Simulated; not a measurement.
# Cd2Ta2F6, a composed functional: a self-consistent calculation at fixed positions

Program: an electronic-structure code (development build), plane waves with its own PAW datasets. The cell is a known structure type with other elements put in, then strained and with its atoms displaced. It was generated, and needn't be a real material.

## Input

Lengths are in Å, energies in eV and positions fractional. Keys for the starting density, mixing and convergence are left out.

```yaml
crystal:
  lattice:
    - [2.54755, -1.797465, -4.780244]
    - [0.036594, 2.947416, -4.727591]
    - [3.840655, 1.904765, 4.803815]
  atoms:
    - { symbol: Cd, position: [0.353711, 0.330618, 0.023214] }
    - { symbol: Cd, position: [0.668253, 0.655478, 0.973696] }
    - { symbol: Ta, position: [0.151113, 0.145873, 0.454552] }
    - { symbol: Ta, position: [0.854594, 0.852919, 0.533189] }
    - { symbol: F, position: [0.520285, 0.957642, 0.747107] }
    - { symbol: F, position: [0.249541, 0.538836, 0.768414] }
    - { symbol: F, position: [0.966767, 0.271919, 0.779334] }
    - { symbol: F, position: [0.440878, 0.044716, 0.236755] }
    - { symbol: F, position: [0.732094, 0.462426, 0.235949] }
    - { symbol: F, position: [0.030835, 0.759368, 0.257341] }
kpoints:
  mp_grid: { grid: [2, 2, 2], shift: [0, 0, 0] }
magnetization:
  spin_polarized: false
scf:
  occupations: { method: cold, width: 0.0202 }
hamiltonian:
  pseudopotentials: { kind: paw }
  xc:
    exchange: hjs_pbesol
    correlation: pbesol
    exx: { coeff: 0.157, omega: 0.293 }
basis:
  ecutwfc: 420
```

## Result

The hybrid ran on the mesh above. Its free energy and density were then corrected to a 4×4×4 mesh, by adding the change that a PBEsol run showed between the two meshes.

- Free energy: -40855.0350 eV per cell, -4085.5035 eV per atom (its zero depends on the PAW datasets)
- Valence electrons: 108
- k-points at the start of the run: 8
- Spin: not polarised

Electrons near each atom are the smooth valence density's integral over a sphere (radii in Å: Cd 1.40, Ta 1.40, F 0.96). The spheres may overlap, only waves up to 11 Å⁻¹ are summed, and the values aren't ionic charges.

| Atom | Electrons |
|---|---|
| Cd 1 | 18.91 |
| Cd 2 | 18.88 |
| Ta 3 | 10.97 |
| Ta 4 | 10.98 |
| F 5 | 6.75 |
| F 6 | 6.73 |
| F 7 | 6.75 |
| F 8 | 6.73 |
| F 9 | 6.72 |
| F 10 | 6.77 |

Long-wave Fourier components of the smooth valence density, as its integral over the cell times exp(-iG·r), in electrons:

| h k l | d, Å | Re | Im |
|---|---|---|---|
| 0 0 1 | 5.476 | 17.0 | -0.53 |
| 1 1 -1 | 4.765 | -9.73 | 0.61 |
| 1 0 0 | 4.611 | -7.57 | -0.33 |
| 0 1 0 | 4.446 | -6.69 | -0.71 |
| 1 1 0 | 4.217 | -25.3 | -0.99 |
| 0 1 -1 | 4.112 | -25.8 | -0.58 |
| 1 0 -1 | 4.095 | -26.1 | 1.12 |
| 1 1 -2 | 3.186 | -22.0 | 1.37 |
| 1 0 1 | 3.144 | -22.9 | 0.97 |
| 0 1 1 | 3.032 | -23.5 | -3.70 |
| 2 1 -1 | 2.851 | 23.8 | -4.60 |
| 1 2 -1 | 2.778 | 22.3 | -0.97 |
| 0 0 2 | 2.738 | 4.52 | 2.87 |
| 0 1 -2 | 2.728 | -4.40 | 0.93 |

This state isn't known to be the ground state.
